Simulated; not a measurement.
# Gd2Se2O2, PBEsol: a self-consistent calculation at fixed positions

Program: an electronic-structure code (development build), plane waves with its own PAW datasets. The cell is a known structure type with other elements put in, at an estimated volume. It was generated, and needn't be a real material.

## Input

Lengths are in Å, energies in eV and positions fractional. Keys for the starting density, mixing and convergence are left out.

```yaml
crystal:
  lattice:
    - [3.963377, 0.0, 0.0]
    - [0.0, 3.963377, 0.0]
    - [0.0, 0.0, 7.096029]
  atoms:
    - { symbol: Gd, position: [0.25, 0.25, 0.18984] }
    - { symbol: Gd, position: [0.75, 0.75, 0.81016] }
    - { symbol: Se, position: [0.25, 0.25, 0.6327] }
    - { symbol: Se, position: [0.75, 0.75, 0.3673] }
    - { symbol: O, position: [0.75, 0.25, 0.0] }
    - { symbol: O, position: [0.25, 0.75, 0.0] }
kpoints:
  mp_grid: { grid: [5, 5, 3], shift: [0.5, 0.5, 0.0] }
magnetization:
  spin_polarized: false
scf:
  occupations: { method: fermi_dirac, width: 0.0556 }
  lower_state_search: "off"
hamiltonian:
  pseudopotentials: { kind: paw }
  xc: pbesol
basis:
  ecutwfc: 420
```

## Result

- Free energy: -30419.7217 eV per cell, -5069.9536 eV per atom (its zero depends on the PAW datasets)
- Energy extrapolated to zero smearing: -30419.3993 eV per cell
- Valence electrons: 80
- k-points at the start of the run: 12
- Spin: not polarised

Electrons near each atom are the smooth valence density's integral over a sphere (radii in Å: Gd 1.40, Se 1.40, O 0.95). The spheres may overlap, only waves up to 11 Å⁻¹ are summed, and the values aren't ionic charges.

| Atom | Electrons |
|---|---|
| Gd 1 | 15.81 |
| Gd 2 | 15.81 |
| Se 3 | 14.85 |
| Se 4 | 14.85 |
| O 5 | 5.55 |
| O 6 | 5.55 |

Long-wave Fourier components of the smooth valence density, as its integral over the cell times exp(-iG·r), in electrons:

| h k l | d, Å | Re | Im |
|---|---|---|---|
| 0 0 1 | 7.096 | 3.37 | 0.00 |
| 0 0 2 | 3.548 | -9.81 | 0.00 |
| 0 1 1 | 3.460 | -4.22 | 0.00 |
| 0 1 -1 | 3.460 | 4.22 | 0.00 |
| 1 0 1 | 3.460 | -4.22 | 0.00 |
| 1 0 -1 | 3.460 | 4.22 | 0.00 |
| 1 1 0 | 2.803 | -31.9 | 0.00 |
| 1 -1 0 | 2.803 | 31.9 | 0.00 |
| 0 1 2 | 2.643 | -32.5 | 0.00 |
| 0 1 -2 | 2.643 | 32.5 | 0.00 |
| 1 0 2 | 2.643 | -32.5 | 0.00 |
| 1 0 -2 | 2.643 | 32.5 | 0.00 |
| 1 1 1 | 2.607 | 14.5 | 0.00 |
| 1 1 -1 | 2.607 | 14.5 | 0.00 |

This state isn't known to be the ground state.
